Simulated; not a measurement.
# Br6Cr2Ge2, PBE: a self-consistent calculation at fixed positions

Program: an electronic-structure code (development build), plane waves with its own PAW datasets. The cell is a slab in vacuum. It was generated, and needn't be a real material.

## Input

Lengths are in Å, energies in eV and positions fractional. Keys for the starting density, mixing and convergence are left out.

```yaml
crystal:
  lattice:
    - [7.571639, 0.0, 0.0]
    - [2.834753, -5.906346, 0.0]
    - [0.0, 0.0, 21.78533003]
  atoms:
    - { symbol: Br, position: [0.542036, 0.362388, 0.60367755] }
    - { symbol: Br, position: [0.674162, 0.341734, 0.44524875] }
    - { symbol: Br, position: [0.616917, 0.87537, 0.51401717] }
    - { symbol: Br, position: [0.236587, 0.249199, 0.39759695] }
    - { symbol: Br, position: [0.084895, 0.280805, 0.55467534] }
    - { symbol: Br, position: [0.147347, 0.743757, 0.48657713] }
    - { symbol: Cr, position: [0.908021, 0.545961, 0.45573306] }
    - { symbol: Cr, position: [0.848853, 0.07207, 0.54254307] }
    - { symbol: Ge, position: [0.157676, 0.915749, 0.39017082] }
    - { symbol: Ge, position: [0.606453, 0.695641, 0.60982918] }
kpoints:
  mp_grid: { grid: [3, 3, 1], shift: [0.5, 0.0, 0.0] }
magnetization:
  spin_polarized: false
scf:
  occupations: { method: fermi_dirac, width: 0.0156 }
  lower_state_search: "off"
hamiltonian:
  pseudopotentials: { kind: paw }
  xc: pbe
efield:
  axis: 3
  dipole_correction: true
  amplitude: -0.095
basis:
  ecutwfc: 420
```

## Result

- Free energy: -32040.8230 eV per cell, -3204.0823 eV per atom (its zero depends on the PAW datasets)
- Energy extrapolated to zero smearing: -32040.8080 eV per cell
- Valence electrons: 98
- k-points at the start of the run: 5
- Spin: not polarised

Electrons near each atom are the smooth valence density's integral over a sphere (radii in Å: Br 1.40, Cr 1.40, Ge 1.40). The spheres may overlap, only waves up to 11 Å⁻¹ are summed, and the values aren't ionic charges.

| Atom | Electrons |
|---|---|
| Br 1 | 6.08 |
| Br 2 | 6.04 |
| Br 3 | 6.12 |
| Br 4 | 6.05 |
| Br 5 | 6.04 |
| Br 6 | 6.12 |
| Cr 7 | 12.86 |
| Cr 8 | 12.90 |
| Ge 9 | 12.58 |
| Ge 10 | 12.62 |

Long-wave Fourier components of the smooth valence density, as its integral over the cell times exp(-iG·r), in electrons:

| h k l | d, Å | Re | Im |
|---|---|---|---|
| 0 0 1 | 21.785 | -85.7 | -0.04 |
| 0 0 2 | 10.893 | 54.7 | 0.14 |
| 0 0 3 | 7.262 | -18.7 | -0.26 |
| 1 0 0 | 6.826 | 11.4 | 11.7 |
| 1 0 1 | 6.514 | -27.1 | -25.7 |
| 1 0 -1 | 6.514 | 2.60 | 1.07 |
| 1 1 0 | 5.907 | 5.73 | -13.7 |
| 0 1 0 | 5.906 | 1.69 | 5.17 |
| 1 0 2 | 5.784 | 36.2 | 33.6 |
| 1 0 -2 | 5.784 | -8.21 | -6.49 |
| 1 1 1 | 5.701 | -3.43 | 8.65 |
| 1 1 -1 | 5.701 | -5.04 | 11.5 |
| 0 1 1 | 5.701 | -2.72 | -8.20 |
| 0 1 -1 | 5.701 | 0.19 | 0.62 |

This state isn't known to be the ground state.
